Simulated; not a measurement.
# P2Li2O6, PBE: a self-consistent calculation at fixed positions

Program: an electronic-structure code (development build), plane waves with its own PAW datasets. The cell is a known structure type with other elements put in, at an estimated volume. It was generated, and needn't be a real material.

## Input

Lengths are in Å, energies in eV and positions fractional. Keys for the starting density, mixing and convergence are left out.

```yaml
crystal:
  lattice:
    - [2.336667, 4.047226, 0.0]
    - [-2.336667, 4.047226, 0.0]
    - [0.0, -2.69815, 4.604002]
  atoms:
    - { symbol: P, position: [0.3386, 0.3386, 0.0158] }
    - { symbol: P, position: [0.6614, 0.6614, 0.9842] }
    - { symbol: Li, position: [0.139, 0.139, 0.417] }
    - { symbol: Li, position: [0.861, 0.861, 0.583] }
    - { symbol: O, position: [0.2987, 0.5477, 0.7821] }
    - { symbol: O, position: [0.9357, 0.2987, 0.7821] }
    - { symbol: O, position: [0.5477, 0.9357, 0.7821] }
    - { symbol: O, position: [0.7013, 0.4523, 0.2179] }
    - { symbol: O, position: [0.0643, 0.7013, 0.2179] }
    - { symbol: O, position: [0.4523, 0.0643, 0.2179] }
kpoints:
  mp_grid: { grid: [5, 5, 4], shift: [0.0, 0.0, 0.5] }
magnetization:
  spin_polarized: false
scf:
  occupations: { method: fermi_dirac }
  lower_state_search: "off"
hamiltonian:
  pseudopotentials: { kind: paw }
  xc: pbe
basis:
  ecutwfc: 420
```

## Result

- Free energy: -5330.6673 eV per cell, -533.0667 eV per atom (its zero depends on the PAW datasets)
- Energy extrapolated to zero smearing: -5330.6673 eV per cell
- Valence electrons: 52
- k-points at the start of the run: 50
- Spin: not polarised

Electrons near each atom are the smooth valence density's integral over a sphere (radii in Å: P 1.39, Li 1.40, O 0.95). The spheres may overlap, only waves up to 11 Å⁻¹ are summed, and the values aren't ionic charges.

| Atom | Electrons |
|---|---|
| P 1 | 7.37 |
| P 2 | 7.37 |
| Li 3 | 3.48 |
| Li 4 | 3.48 |
| O 5 | 5.83 |
| O 6 | 5.83 |
| O 7 | 5.83 |
| O 8 | 5.83 |
| O 9 | 5.83 |
| O 10 | 5.83 |

Long-wave Fourier components of the smooth valence density, as the integral over the cell of the density times exp(-iG·r), in electrons:

| h k l | d, Å | Re | Im |
|---|---|---|---|
| 0 0 1 | 4.604 | 8.19 | 0.00 |
| 1 0 0 | 3.884 | -3.12 | 0.00 |
| 1 1 -1 | 3.884 | -3.12 | 0.00 |
| 0 1 0 | 3.884 | -3.12 | 0.00 |
| 1 0 -1 | 3.492 | -5.59 | 0.00 |
| 0 1 -1 | 3.492 | -5.59 | 0.00 |
| 1 1 0 | 3.492 | -5.59 | 0.00 |
| 0 1 1 | 2.627 | -2.98 | 0.00 |
| 1 0 1 | 2.627 | -2.98 | 0.00 |
| 1 1 -2 | 2.627 | -2.98 | 0.00 |
| 1 2 -1 | 2.337 | -5.65 | 0.00 |
| 1 -1 0 | 2.337 | -5.65 | 0.00 |
| 2 1 -1 | 2.337 | -5.65 | 0.00 |
| 0 0 2 | 2.302 | -16.8 | 0.00 |

This state isn't known to be the ground state.
